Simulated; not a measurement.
# KAg2PS4, LDA: a self-consistent calculation at fixed positions

Program: an electronic-structure code (development build), plane waves with its own PAW datasets. The cell is a known structure type with other elements put in, at an estimated volume, with no exact symmetry. It was generated, and needn't be a real material.

## Input

Lengths are in Å, energies in eV and positions fractional. Keys for the starting density, mixing and convergence are left out.

```yaml
crystal:
  lattice:
    - [-3.03434156, 2.95934722, 3.85164984]
    - [3.13623508, -3.36336109, 4.26329115]
    - [3.15032474, 3.47934427, -4.18038309]
  atoms:
    - { symbol: K, position: [0.511172, 0.498685, 0.022879] }
    - { symbol: Ag, position: [0.732355, 0.26035, 0.496726] }
    - { symbol: Ag, position: [0.239366, 0.762322, 0.504858] }
    - { symbol: P, position: [0.023164, 0.029171, 0.015643] }
    - { symbol: S, position: [0.310824, 0.307782, 0.352274] }
    - { symbol: S, position: [0.678333, 0.040326, 0.025811] }
    - { symbol: S, position: [0.951381, 0.945906, 0.625704] }
    - { symbol: S, position: [0.030119, 0.676522, 0.97841] }
kpoints:
  mp_grid: { grid: [4, 4, 4], shift: [0.0, 0.5, 0.0] }
magnetization:
  spin_polarized: false
scf:
  occupations: { method: fermi_dirac, width: 0.0129 }
  lower_state_search: "off"
hamiltonian:
  pseudopotentials: { kind: paw }
  xc: lda
basis:
  ecutwfc: 420
```

## Result

- Free energy: -20618.8678 eV per cell, -2577.3585 eV per atom (its zero depends on the PAW datasets)
- Energy extrapolated to zero smearing: -20618.8678 eV per cell
- Valence electrons: 76
- k-points at the start of the run: 32
- Spin: not polarised

Electrons near each atom are the smooth valence density's integral over a sphere (radii in Å: K 1.40, Ag 1.40, P 1.39, S 1.32). The spheres may overlap, only waves up to 11 Å⁻¹ are summed, and the values aren't ionic charges.

| Atom | Electrons |
|---|---|
| K 1 | 7.88 |
| Ag 2 | 18.25 |
| Ag 3 | 18.14 |
| P 4 | 6.12 |
| S 5 | 5.95 |
| S 6 | 5.59 |
| S 7 | 5.57 |
| S 8 | 5.46 |

Long-wave Fourier components of the smooth valence density, as the integral over the cell of the density times exp(-iG·r), in electrons:

| h k l | d, Å | Re | Im |
|---|---|---|---|
| 0 1 -1 | 5.290 | 2.58 | -0.35 |
| 0 1 0 | 5.030 | 1.46 | -0.43 |
| 1 0 -1 | 4.892 | 0.07 | -1.25 |
| 1 0 0 | 4.792 | 0.57 | 0.35 |
| 0 0 1 | 4.575 | -18.8 | -1.61 |
| 1 -1 0 | 4.403 | -18.0 | -5.69 |
| 1 1 -1 | 4.041 | -23.7 | -0.92 |
| 1 -1 1 | 3.205 | 26.5 | 2.57 |
| 1 -1 -1 | 3.141 | 24.9 | 5.15 |
| 0 2 -1 | 3.119 | 32.6 | -11.8 |
| 1 1 -2 | 3.109 | 32.0 | 10.6 |
| 1 1 0 | 2.954 | 30.3 | 7.76 |
| 2 0 -1 | 2.853 | 30.3 | -3.81 |
| 0 1 -2 | 2.801 | -4.97 | 4.89 |

This state isn't known to be the ground state.
